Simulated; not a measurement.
# Ti2B2O6, RPBE: a self-consistent calculation at fixed positions

Program: an electronic-structure code (development build), plane waves with its own PAW datasets. The cell is a known structure type with other elements put in, at an estimated volume. It was generated, and needn't be a real material.

## Input

Lengths are in Å, energies in eV and positions fractional. Keys for the starting density, mixing and convergence are left out.

```yaml
crystal:
  lattice:
    - [4.440397, 0.0, 0.0]
    - [-2.220199, 3.845503, 0.0]
    - [-2.220199, 1.281834, 4.557649]
  atoms:
    - { symbol: Ti, position: [0.0, 0.0, 0.0] }
    - { symbol: Ti, position: [0.5, 0.5, 0.5] }
    - { symbol: B, position: [0.25, 0.75, 0.75] }
    - { symbol: B, position: [0.75, 0.25, 0.25] }
    - { symbol: O, position: [0.94099, 0.75, 0.75] }
    - { symbol: O, position: [0.25, 0.44099, 0.75] }
    - { symbol: O, position: [0.55901, 0.05901, 0.75] }
    - { symbol: O, position: [0.05901, 0.25, 0.25] }
    - { symbol: O, position: [0.75, 0.55901, 0.25] }
    - { symbol: O, position: [0.44099, 0.94099, 0.25] }
kpoints:
  mp_grid: { grid: [5, 5, 4], shift: [0.5, 0.5, 0.5] }
magnetization:
  spin_polarized: true
  magnetic_field: -319.36
scf:
  occupations: { method: fermi_dirac, width: 0.0174 }
hamiltonian:
  pseudopotentials: { kind: paw }
  xc: rpbe
basis:
  ecutwfc: 420
```

## Result

- Free energy: -8744.6198 eV per cell, -874.4620 eV per atom (its zero depends on the PAW datasets)
- Energy extrapolated to zero smearing: -8744.6179 eV per cell
- Valence electrons: 66
- k-points at the start of the run: 30
- Spin: collinear
- Total spin moment of the cell: about -2.0 μB

Electrons near each atom are the smooth valence density's integral over a sphere (radii in Å: Ti 1.40, B 1.15, O 0.95). The spheres may overlap, only waves up to 11 Å⁻¹ are summed, and the values aren't ionic charges. The spin moments are the program's own, from other spheres that don't overlap.

| Atom | Electrons | Spin moment, μB |
|---|---|---|
| Ti 1 | 12.56 | -0.65 |
| Ti 2 | 12.56 | -0.65 |
| B 3 | 5.43 | -0.01 |
| B 4 | 5.43 | -0.01 |
| O 5 | 6.04 | 0.01 |
| O 6 | 6.04 | 0.01 |
| O 7 | 6.04 | 0.01 |
| O 8 | 6.04 | 0.01 |
| O 9 | 6.04 | 0.01 |
| O 10 | 6.04 | 0.01 |

Long-wave Fourier components of the smooth valence density, as its integral over the cell times exp(-iG·r), in electrons:

| h k l | d, Å | Re | Im |
|---|---|---|---|
| 0 1 1 | 3.352 | 10.4 | 0.00 |
| 1 -1 0 | 3.352 | 10.4 | 0.00 |
| 1 0 -1 | 3.352 | 10.4 | 0.00 |
| 0 1 -1 | 2.555 | 16.8 | 0.00 |
| 1 0 1 | 2.555 | 16.8 | 0.00 |
| 1 -1 -2 | 2.555 | 16.8 | 0.00 |
| 0 0 2 | 2.279 | -11.8 | 0.00 |
| 1 1 0 | 2.220 | 1.99 | 0.00 |
| 1 -2 -1 | 2.220 | 1.99 | 0.00 |
| 2 -1 -1 | 2.220 | 1.99 | 0.00 |
| 1 -2 0 | 1.996 | -15.7 | 0.00 |
| 1 1 1 | 1.996 | -15.7 | 0.00 |
| 1 1 -1 | 1.996 | 15.7 | 0.00 |
| 1 -2 -2 | 1.996 | 15.7 | 0.00 |

This state isn't known to be the ground state.
